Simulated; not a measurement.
# Cs2Zr2Cu2Se6, PBE: a self-consistent calculation at fixed positions

Program: an electronic-structure code (development build), plane waves with its own PAW datasets. The cell matches entry 4320319 of the Crystallography Open Database, at 1.033 times its volume per atom.

## Input

Lengths are in Å, energies in eV and positions fractional. Keys for the starting density, mixing and convergence are left out.

```yaml
crystal:
  lattice:
    - [3.945767, 0.0, 0.0]
    - [1.972884, -8.007289, 0.0]
    - [0.0, 0.0, -10.326931]
  atoms:
    - { symbol: Cs, position: [0.74457, 0.51086, 0.75] }
    - { symbol: Cs, position: [0.25543, 0.48914, 0.25] }
    - { symbol: Zr, position: [0.0, 0.0, 0.0] }
    - { symbol: Zr, position: [0.0, 0.0, 0.5] }
    - { symbol: Cu, position: [0.46521, 0.06958, 0.75] }
    - { symbol: Cu, position: [0.53479, 0.93042, 0.25] }
    - { symbol: Se, position: [0.38538, 0.22924, 0.9511] }
    - { symbol: Se, position: [0.61462, 0.77076, 0.4511] }
    - { symbol: Se, position: [0.61462, 0.77076, 0.0489] }
    - { symbol: Se, position: [0.38538, 0.22924, 0.5489] }
    - { symbol: Se, position: [0.05833, 0.88334, 0.75] }
    - { symbol: Se, position: [0.94167, 0.11666, 0.25] }
kpoints:
  mp_grid: { grid: [5, 3, 2], shift: [0.5, 0.5, 0.5] }
magnetization:
  spin_polarized: false
scf:
  occupations: { method: fermi_dirac }
  lower_state_search: "off"
hamiltonian:
  pseudopotentials: { kind: paw }
  xc: pbe
basis:
  ecutwfc: 420
```

## Result

- Free energy: -65787.8086 eV per cell, -5482.3174 eV per atom (its zero depends on the PAW datasets)
- Energy extrapolated to zero smearing: -65787.8054 eV per cell
- Valence electrons: 176
- k-points at the start of the run: 8
- Spin: not polarised

Electrons near each atom are the smooth valence density's integral over a sphere (radii in Å: Cs 1.40, Zr 1.40, Cu 1.40, Se 1.40). The spheres may overlap, only waves up to 11 Å⁻¹ are summed, and the values aren't ionic charges.

| Atom | Electrons |
|---|---|
| Cs 1 | 6.70 |
| Cs 2 | 6.70 |
| Zr 3 | 9.86 |
| Zr 4 | 9.86 |
| Cu 5 | 18.63 |
| Cu 6 | 18.63 |
| Se 7 | 15.11 |
| Se 8 | 15.11 |
| Se 9 | 15.11 |
| Se 10 | 15.11 |
| Se 11 | 15.18 |
| Se 12 | 15.18 |

Long-wave Fourier components of the smooth valence density, as its integral over the cell times exp(-iG·r), in electrons:

| h k l | d, Å | Re | Im |
|---|---|---|---|
| 0 1 0 | 8.007 | 69.4 | 0.00 |
| 0 1 1 | 6.328 | 12.1 | 0.00 |
| 0 1 -1 | 6.328 | -12.1 | 0.00 |
| 0 0 2 | 5.163 | -10.5 | 0.00 |
| 0 1 2 | 4.340 | -17.5 | 0.00 |
| 0 1 -2 | 4.340 | -17.5 | 0.00 |
| 0 2 0 | 4.004 | -1.51 | 0.00 |
| 1 0 0 | 3.831 | -31.0 | 0.00 |
| 1 1 0 | 3.831 | -31.0 | 0.00 |
| 0 2 1 | 3.733 | 4.69 | 0.00 |
| 0 2 -1 | 3.733 | -4.69 | 0.00 |
| 1 0 1 | 3.592 | 17.0 | 0.00 |
| 1 0 -1 | 3.592 | -17.0 | 0.00 |
| 1 1 1 | 3.592 | -17.0 | 0.00 |

This state isn't known to be the ground state.
